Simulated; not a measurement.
# Rb3Ga9, RPBE: a self-consistent calculation at fixed positions

Program: an electronic-structure code (development build), plane waves with its own PAW datasets. The cell is a known structure type with other elements put in, then strained and with its atoms displaced. It was generated, and needn't be a real material.

## Input

Lengths are in Å, energies in eV and positions fractional. Keys for the starting density, mixing and convergence are left out.

```yaml
crystal:
  lattice:
    - [-0.003421, 6.346965, 0.008071]
    - [6.306593, -0.003421, -0.000937]
    - [3.152746, 3.16178, -7.861796]
  atoms:
    - { symbol: Rb, position: [0.988283, 0.989142, 0.012798] }
    - { symbol: Ga, position: [0.610369, 0.327179, 0.784174] }
    - { symbol: Ga, position: [0.68155, 0.35647, 0.237106] }
    - { symbol: Ga, position: [0.612007, 0.904337, 0.800397] }
    - { symbol: Ga, position: [0.147712, 0.418369, 0.199155] }
    - { symbol: Ga, position: [0.471985, 0.520009, 0.999448] }
    - { symbol: Ga, position: [0.741561, 0.542496, 0.455731] }
    - { symbol: Ga, position: [0.486084, 0.254659, 0.568033] }
    - { symbol: Ga, position: [0.778414, 0.943585, 0.511804] }
    - { symbol: Ga, position: [0.030386, 0.201716, 0.55919] }
    - { symbol: Rb, position: [0.366332, 0.902054, 0.292876] }
    - { symbol: Rb, position: [0.158574, 0.594217, 0.74874] }
kpoints:
  mp_grid: { grid: [3, 3, 3], shift: [0.5, 0.0, 0.5] }
magnetization:
  spin_polarized: false
scf:
  occupations: { method: fermi_dirac }
  lower_state_search: "off"
hamiltonian:
  pseudopotentials: { kind: paw }
  xc: rpbe
basis:
  ecutwfc: 420
```

## Result

- Free energy: -43918.3496 eV per cell, -3659.8625 eV per atom (its zero depends on the PAW datasets)
- Energy extrapolated to zero smearing: -43918.2870 eV per cell
- Valence electrons: 144
- k-points at the start of the run: 14
- Spin: not polarised

Electrons near each atom are the smooth valence density's integral over a sphere (radii in Å: Rb 1.40, Ga 1.40). The spheres may overlap, only waves up to 11 Å⁻¹ are summed, and the values aren't ionic charges.

| Atom | Electrons |
|---|---|
| Rb 1 | 7.47 |
| Ga 2 | 12.06 |
| Ga 3 | 11.84 |
| Ga 4 | 12.11 |
| Ga 5 | 12.06 |
| Ga 6 | 12.31 |
| Ga 7 | 12.22 |
| Ga 8 | 12.30 |
| Ga 9 | 12.01 |
| Ga 10 | 11.84 |
| Rb 11 | 7.50 |
| Rb 12 | 7.49 |

Long-wave Fourier components of the smooth valence density, as the integral over the cell of the density times exp(-iG·r), in electrons:

| h k l | d, Å | Re | Im |
|---|---|---|---|
| 0 0 1 | 7.865 | -17.3 | 6.51 |
| 1 0 0 | 5.891 | -19.8 | 23.5 |
| 1 0 1 | 5.881 | -16.0 | -29.4 |
| 0 1 1 | 5.854 | -12.3 | 25.9 |
| 0 1 0 | 5.853 | -15.0 | -24.4 |
| 1 -1 0 | 4.476 | 8.94 | 3.07 |
| 1 1 1 | 4.471 | -2.38 | 4.51 |
| 1 0 -1 | 4.048 | -0.34 | -4.94 |
| 1 0 2 | 4.037 | -3.74 | -4.11 |
| 0 1 2 | 4.032 | -10.9 | 5.84 |
| 0 1 -1 | 4.031 | -9.35 | -2.58 |
| 0 0 2 | 3.933 | 2.70 | -6.32 |
| 1 -1 -1 | 3.894 | 5.27 | 5.50 |
| 1 1 0 | 3.890 | 11.4 | 8.17 |

This state isn't known to be the ground state.
